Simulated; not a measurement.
# Cd2N4Br4, PBE: a self-consistent calculation at fixed positions

Program: an electronic-structure code (development build), plane waves with its own PAW datasets. The cell is strained, with displaced atoms. It was generated, and needn't be a real material.

## Input

Lengths are in Å, energies in eV and positions fractional. Keys for the starting density, mixing and convergence are left out.

```yaml
crystal:
  lattice:
    - [4.243727, 4.296381, 0.023935]
    - [4.259387, -4.335164, -4.170714]
    - [-4.256444, 4.285974, -4.11675]
  atoms:
    - { symbol: Cd, position: [0.007763, 0.997803, 0.984131] }
    - { symbol: Cd, position: [0.010542, 0.51269, 0.505782] }
    - { symbol: "N", position: [0.247623, 0.881778, 0.131603] }
    - { symbol: "N", position: [0.26031, 0.379174, 0.621926] }
    - { symbol: "N", position: [0.744591, 0.615874, 0.361971] }
    - { symbol: "N", position: [0.757469, 0.126347, 0.870266] }
    - { symbol: Br, position: [0.232244, 0.377782, 0.153043] }
    - { symbol: Br, position: [0.22736, 0.86906, 0.644301] }
    - { symbol: Br, position: [0.742306, 0.131741, 0.362599] }
    - { symbol: Br, position: [0.771951, 0.630376, 0.864975] }
kpoints:
  mp_grid: { grid: [3, 3, 3], shift: [0.5, 0.5, 0.5] }
magnetization:
  spin_polarized: false
scf:
  occupations: { method: fermi_dirac }
  lower_state_search: "off"
hamiltonian:
  pseudopotentials: { kind: paw }
  xc: pbe
basis:
  ecutwfc: 420
```

## Result

- Free energy: -29155.1109 eV per cell, -2915.5111 eV per atom (its zero depends on the PAW datasets)
- Energy extrapolated to zero smearing: -29154.6164 eV per cell
- Valence electrons: 88
- k-points at the start of the run: 14
- Spin: not polarised

Electrons near each atom are the smooth valence density's integral over a sphere (radii in Å: Cd 1.40, N 1.02, Br 1.40). The spheres may overlap, only waves up to 11 Å⁻¹ are summed, and the values aren't ionic charges.

| Atom | Electrons |
|---|---|
| Cd 1 | 18.77 |
| Cd 2 | 18.73 |
| N 3 | 4.16 |
| N 4 | 4.17 |
| N 5 | 4.14 |
| N 6 | 4.18 |
| Br 7 | 5.87 |
| Br 8 | 5.93 |
| Br 9 | 5.81 |
| Br 10 | 5.87 |

Long-wave Fourier components of the smooth valence density, as its integral over the cell times exp(-iG·r), in electrons:

| h k l | d, Å | Re | Im |
|---|---|---|---|
| 0 1 0 | 6.869 | -0.37 | 1.61 |
| 0 0 1 | 6.812 | -0.29 | 1.86 |
| 0 1 -1 | 6.058 | 38.2 | -2.19 |
| 1 0 0 | 6.038 | 37.0 | -1.97 |
| 1 -1 0 | 4.566 | -0.46 | -2.06 |
| 1 0 1 | 4.520 | 0.84 | 3.83 |
| 1 0 -1 | 4.518 | 0.88 | -2.13 |
| 1 1 0 | 4.505 | 0.52 | 2.52 |
| 1 -1 1 | 4.303 | 33.8 | 0.33 |
| 1 1 -1 | 4.251 | 30.4 | -5.76 |
| 0 1 1 | 4.144 | 29.8 | 1.18 |
| 0 2 -1 | 3.643 | -0.03 | 0.98 |
| 0 1 -2 | 3.618 | -0.43 | -2.75 |
| 0 2 0 | 3.434 | 28.9 | -1.87 |

This state isn't known to be the ground state.
